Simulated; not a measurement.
# Mg3In3Ce3, a composed functional: a self-consistent calculation at fixed positions

Program: an electronic-structure code (development build), plane waves with its own PAW datasets. The cell is a known structure type with other elements put in, then strained and with its atoms displaced. It was generated, and needn't be a real material.

## Input

Lengths are in Å, energies in eV and positions fractional. Keys for the starting density, mixing and convergence are left out.

```yaml
crystal:
  lattice:
    - [3.621414, 6.347835, 0.236866]
    - [-3.494372, 6.274488, 0.284368]
    - [-0.029071, 0.184172, 4.711094]
  atoms:
    - { symbol: Mg, position: [0.752468, 0.232029, 0.531803] }
    - { symbol: Mg, position: [0.252467, 0.015288, 0.512626] }
    - { symbol: Mg, position: [0.018868, 0.733833, 0.509871] }
    - { symbol: In, position: [0.996287, 0.996303, 0.979846] }
    - { symbol: In, position: [0.697728, 0.649365, 0.516473] }
    - { symbol: In, position: [0.324746, 0.325847, 0.501172] }
    - { symbol: Ce, position: [0.428792, 0.588258, 0.005409] }
    - { symbol: Ce, position: [0.541066, 0.015098, 0.996346] }
    - { symbol: Ce, position: [0.993098, 0.418624, 0.006161] }
kpoints:
  mp_grid: { grid: [3, 3, 4], shift: [0.0, 0.5, 0.5] }
magnetization:
  spin_polarized: false
scf:
  occupations: { method: fermi_dirac }
  lower_state_search: "off"
hamiltonian:
  pseudopotentials: { kind: paw }
  xc:
    exchange: { pbe: { weight: 1.0, kappa: 0.916, mu: 0.107 } }
    correlation: pbe
basis:
  ecutwfc: 420
```

## Result

- Free energy: -41599.2419 eV per cell, -4622.1380 eV per atom (its zero depends on the PAW datasets)
- Energy extrapolated to zero smearing: -41598.8808 eV per cell
- Valence electrons: 105
- k-points at the start of the run: 18
- Spin: not polarised

Electrons near each atom are the smooth valence density's integral over a sphere (radii in Å: Mg 1.40, In 1.40, Ce 1.40). The spheres may overlap, only waves up to 11 Å⁻¹ are summed, and the values aren't ionic charges.

| Atom | Electrons |
|---|---|
| Mg 1 | 9.08 |
| Mg 2 | 9.16 |
| Mg 3 | 9.12 |
| In 4 | 11.69 |
| In 5 | 11.75 |
| In 6 | 11.83 |
| Ce 7 | 9.36 |
| Ce 8 | 9.40 |
| Ce 9 | 9.41 |

Long-wave Fourier components of the smooth valence density, as the integral over the cell of the density times exp(-iG·r), in electrons:

| h k l | d, Å | Re | Im |
|---|---|---|---|
| 1 1 0 | 6.295 | -1.25 | -1.36 |
| 1 0 0 | 6.251 | 3.26 | -1.46 |
| 0 1 0 | 6.138 | 1.64 | -2.05 |
| 0 0 1 | 4.699 | -11.7 | 4.92 |
| 1 1 1 | 3.920 | 8.15 | -0.33 |
| 0 1 1 | 3.828 | 6.51 | 3.10 |
| 1 0 1 | 3.807 | 0.91 | 1.07 |
| 1 0 -1 | 3.707 | 4.58 | -1.12 |
| 2 1 0 | 3.649 | 13.2 | 6.92 |
| 0 1 -1 | 3.642 | 5.47 | -0.60 |
| 1 1 -1 | 3.628 | 6.90 | -3.97 |
| 1 2 0 | 3.582 | 11.4 | -2.13 |
| 1 -1 0 | 3.557 | 9.22 | -8.10 |
| 2 2 0 | 3.148 | 6.10 | 4.09 |

This state isn't known to be the ground state. Spin polarisation was switched off, and a magnetic state may lie much lower.
